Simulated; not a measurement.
# TbSi2Pd2, PBE: a self-consistent calculation at fixed positions

Program: an electronic-structure code (development build), plane waves with its own PAW datasets. The cell matches entry 1538945 of the Crystallography Open Database, at 1.018 times its volume per atom.

## Input

Lengths are in Å, energies in eV and positions fractional. Keys for the starting density, mixing and convergence are left out.

```yaml
crystal:
  lattice:
    - [-2.07940274, 2.07940274, 4.96662378]
    - [2.07940274, -2.07940274, 4.96662378]
    - [2.07940274, 2.07940274, -4.96662378]
  atoms:
    - { symbol: Tb, position: [0.0, 0.0, 0.0] }
    - { symbol: Si, position: [0.385, 0.385, 0.0] }
    - { symbol: Si, position: [0.615, 0.615, 0.0] }
    - { symbol: Pd, position: [0.75, 0.25, 0.5] }
    - { symbol: Pd, position: [0.25, 0.75, 0.5] }
kpoints:
  mp_grid: { grid: [5, 5, 6], shift: [0.5, 0.5, 0.5] }
magnetization:
  spin_polarized: true
scf:
  occupations: { method: fermi_dirac }
hamiltonian:
  pseudopotentials: { kind: paw }
  xc: pbe
basis:
  ecutwfc: 420
```

## Result

- Free energy: -25165.7306 eV per cell, -5033.1461 eV per atom (its zero depends on the PAW datasets)
- Energy extrapolated to zero smearing: -25165.6087 eV per cell
- Valence electrons: 63
- k-points at the start of the run: 45
- Spin: collinear
- Total spin moment of the cell: about 5.9 μB

Electrons near each atom are the smooth valence density's integral over a sphere (radii in Å: Tb 1.40, Si 1.40, Pd 1.40). The spheres may overlap, only waves up to 11 Å⁻¹ are summed, and the values aren't ionic charges. The spin moments are the program's own, from other spheres that don't overlap.

| Atom | Electrons | Spin moment, μB |
|---|---|---|
| Tb 1 | 16.71 | 5.87 |
| Si 2 | 3.71 | -0.01 |
| Si 3 | 3.71 | -0.01 |
| Pd 4 | 17.52 | 0.01 |
| Pd 5 | 17.52 | 0.01 |

Long-wave Fourier components of the smooth valence density, as its integral over the cell times exp(-iG·r), in electrons:

| h k l | d, Å | Re | Im |
|---|---|---|---|
| 1 1 -1 | 4.967 | -14.4 | 0.00 |
| 0 1 0 | 3.836 | 10.8 | 0.00 |
| 0 1 -1 | 3.836 | 10.8 | 0.00 |
| 1 0 0 | 3.836 | 10.8 | 0.00 |
| 1 0 -1 | 3.836 | 10.8 | 0.00 |
| 0 0 1 | 2.941 | -9.61 | 0.00 |
| 1 -1 0 | 2.941 | -9.61 | 0.00 |
| 1 2 -2 | 2.590 | 10.8 | 0.00 |
| 1 2 -1 | 2.590 | 10.8 | 0.00 |
| 2 1 -2 | 2.590 | 10.8 | 0.00 |
| 2 1 -1 | 2.590 | 10.8 | 0.00 |
| 0 2 -1 | 2.530 | 30.0 | 0.00 |
| 1 1 0 | 2.530 | 30.0 | 0.00 |
| 1 1 -2 | 2.530 | 30.0 | 0.00 |

This state isn't known to be the ground state. An open f shell has many self-consistent states, and a run often ends in a higher one.
